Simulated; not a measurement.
# CoO3Y, LDA +U: a self-consistent calculation at fixed positions

Program: an electronic-structure code (development build), plane waves with its own PAW datasets. The cell is a known structure type with other elements put in, at an estimated volume. It was generated, and needn't be a real material.

## Input

Lengths are in Å, energies in eV and positions fractional. Keys for the starting density, mixing and convergence are left out.

```yaml
crystal:
  lattice:
    - [3.84895501, 0.0, 0.0]
    - [0.0, 3.84895501, 0.0]
    - [0.0, 0.0, 3.84895501]
  atoms:
    - { symbol: Co, position: [0.0, 0.0, 0.0], spin: 4.0 }
    - { symbol: O, position: [0.5, 0.0, 0.0] }
    - { symbol: O, position: [0.0, 0.5, 0.0] }
    - { symbol: O, position: [0.0, 0.0, 0.5] }
    - { symbol: "Y", position: [0.5, 0.5, 0.5] }
kpoints:
  mp_grid: { grid: [5, 5, 5], shift: [0.5, 0.5, 0.5] }
magnetization:
  spin_polarized: true
scf:
  occupations: { method: fermi_dirac }
hamiltonian:
  pseudopotentials: { kind: paw }
  xc: lda
  hubbard:
    projectors: all-electron-ortho-atomic
    sites: [{ species: Co, l: d, u_eff: 3.88 }]
basis:
  ecutwfc: 420
```

## Result

- Free energy: -10474.6810 eV per cell, -2094.9362 eV per atom (its zero depends on the PAW datasets)
- Energy extrapolated to zero smearing: -10474.6744 eV per cell
- Valence electrons: 46
- k-points at the start of the run: 63 (the crystal's symmetry wasn't imposed)
- Spin: collinear
- Total spin moment of the cell: about 2.0 μB

Electrons near each atom are the smooth valence density's integral over a sphere (radii in Å: Co 1.39, O 0.95, Y 1.40). The spheres may overlap, only waves up to 11 Å⁻¹ are summed, and the values aren't ionic charges. The spin moments are the program's own, from other spheres that don't overlap.

| Atom | Electrons | Spin moment, μB |
|---|---|---|
| Co 1 | 17.73 | 1.89 |
| O 2 | 5.64 | -0.02 |
| O 3 | 5.64 | -0.02 |
| O 4 | 5.64 | -0.02 |
| Y 5 | 8.51 | 0.01 |

Eigenvalues of the Hubbard occupation matrices (spin up; spin down):

- Co 1 3d: 0.81 0.81 0.99 0.99 1.00; 0.12 0.25 0.25 0.99 0.99

Long-wave Fourier components of the smooth valence density, as its integral over the cell times exp(-iG·r), in electrons:

| h k l | d, Å | Re | Im |
|---|---|---|---|
| 0 0 1 | 3.849 | 12.3 | 0.00 |
| 0 1 0 | 3.849 | 12.3 | 0.00 |
| 1 0 0 | 3.849 | 12.3 | 0.00 |
| 0 1 1 | 2.722 | 12.2 | 0.00 |
| 0 1 -1 | 2.722 | 12.2 | 0.00 |
| 1 0 1 | 2.722 | 12.2 | 0.00 |
| 1 0 -1 | 2.722 | 12.2 | 0.00 |
| 1 1 0 | 2.722 | 12.2 | 0.00 |
| 1 -1 0 | 2.722 | 12.2 | 0.00 |
| 1 1 1 | 2.222 | -3.32 | 0.00 |
| 1 1 -1 | 2.222 | -3.38 | 0.00 |
| 1 -1 1 | 2.222 | -3.38 | 0.00 |
| 1 -1 -1 | 2.222 | -3.38 | 0.00 |
| 0 0 2 | 1.925 | 20.2 | 0.00 |

This state isn't known to be the ground state.
